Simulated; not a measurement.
# Na2Al2O4Yb2Te2, PBE: a self-consistent calculation at fixed positions

Program: an electronic-structure code (development build), plane waves with its own PAW datasets. The cell is a stack of two films. It was generated, and needn't be a real material.

## Input

Lengths are in Å, energies in eV and positions fractional. Keys for the starting density, mixing and convergence are left out.

```yaml
crystal:
  lattice:
    - [3.60103, -0.125873, 0.031523]
    - [1.691506, 3.165299, 0.089045]
    - [0.149337, 0.400874, 17.436517]
  atoms:
    - { symbol: Na, position: [0.65726, 0.755484, 0.032135] }
    - { symbol: Na, position: [0.389643, 0.428527, 0.209747] }
    - { symbol: Al, position: [0.105346, 0.057767, 0.116836] }
    - { symbol: Al, position: [0.718096, 0.754128, 0.304912] }
    - { symbol: O, position: [0.704115, 0.704164, 0.154336] }
    - { symbol: O, position: [0.373664, 0.407569, 0.332205] }
    - { symbol: O, position: [0.305074, 0.419245, 0.087361] }
    - { symbol: O, position: [0.009996, 0.08648, 0.272467] }
    - { symbol: Yb, position: [0.266485, 0.675326, 0.462787] }
    - { symbol: Yb, position: [0.581724, 0.070123, 0.768184] }
    - { symbol: Te, position: [0.914608, 0.32573, 0.605287] }
    - { symbol: Te, position: [0.237253, 0.673482, 0.916215] }
kpoints:
  mp_grid: { grid: [6, 6, 1], shift: [0.0, 0.5, 0.5] }
magnetization:
  spin_polarized: false
scf:
  occupations: { method: fermi_dirac }
  lower_state_search: "off"
hamiltonian:
  pseudopotentials: { kind: paw }
  xc: pbe
total_charge: -1
basis:
  ecutwfc: 420
```

## Result

- Free energy: -47858.8672 eV per cell, -3988.2389 eV per atom (its zero depends on the PAW datasets)
- Energy extrapolated to zero smearing: -47858.7583 eV per cell
- Valence electrons: 129
- k-points at the start of the run: 18
- Spin: not polarised

Electrons near each atom are the smooth valence density's integral over a sphere (radii in Å: Na 1.40, Al 1.40, O 0.95, Yb 1.40, Te 1.40). The spheres may overlap, only waves up to 11 Å⁻¹ are summed, and the values aren't ionic charges.

| Atom | Electrons |
|---|---|
| Na 1 | 8.93 |
| Na 2 | 9.19 |
| Al 3 | 2.70 |
| Al 4 | 2.27 |
| O 5 | 5.71 |
| O 6 | 5.64 |
| O 7 | 5.76 |
| O 8 | 5.68 |
| Yb 9 | 22.09 |
| Yb 10 | 22.05 |
| Te 11 | 14.15 |
| Te 12 | 14.21 |

Long-wave Fourier components of the smooth valence density, as its integral over the cell times exp(-iG·r), in electrons:

| h k l | d, Å | Re | Im |
|---|---|---|---|
| 0 0 1 | 17.420 | -2.38 | 1.49 |
| 0 0 2 | 8.710 | -0.09 | 1.50 |
| 0 0 3 | 5.807 | -14.4 | -8.28 |
| 0 0 4 | 4.355 | 15.3 | 3.04 |
| 0 0 5 | 3.484 | 3.37 | -2.22 |
| 1 0 0 | 3.235 | -17.6 | -15.5 |
| 0 1 0 | 3.220 | -12.3 | 9.43 |
| 0 1 1 | 3.193 | 13.5 | 27.0 |
| 1 0 -1 | 3.184 | 3.14 | 12.2 |
| 1 0 1 | 3.178 | -26.7 | 6.52 |
| 0 1 -1 | 3.140 | -3.38 | -13.5 |
| 0 1 2 | 3.067 | -37.4 | 37.1 |
| 1 1 0 | 3.050 | 11.5 | 21.1 |
| 1 0 -2 | 3.038 | -8.05 | -12.6 |

This state isn't known to be the ground state.
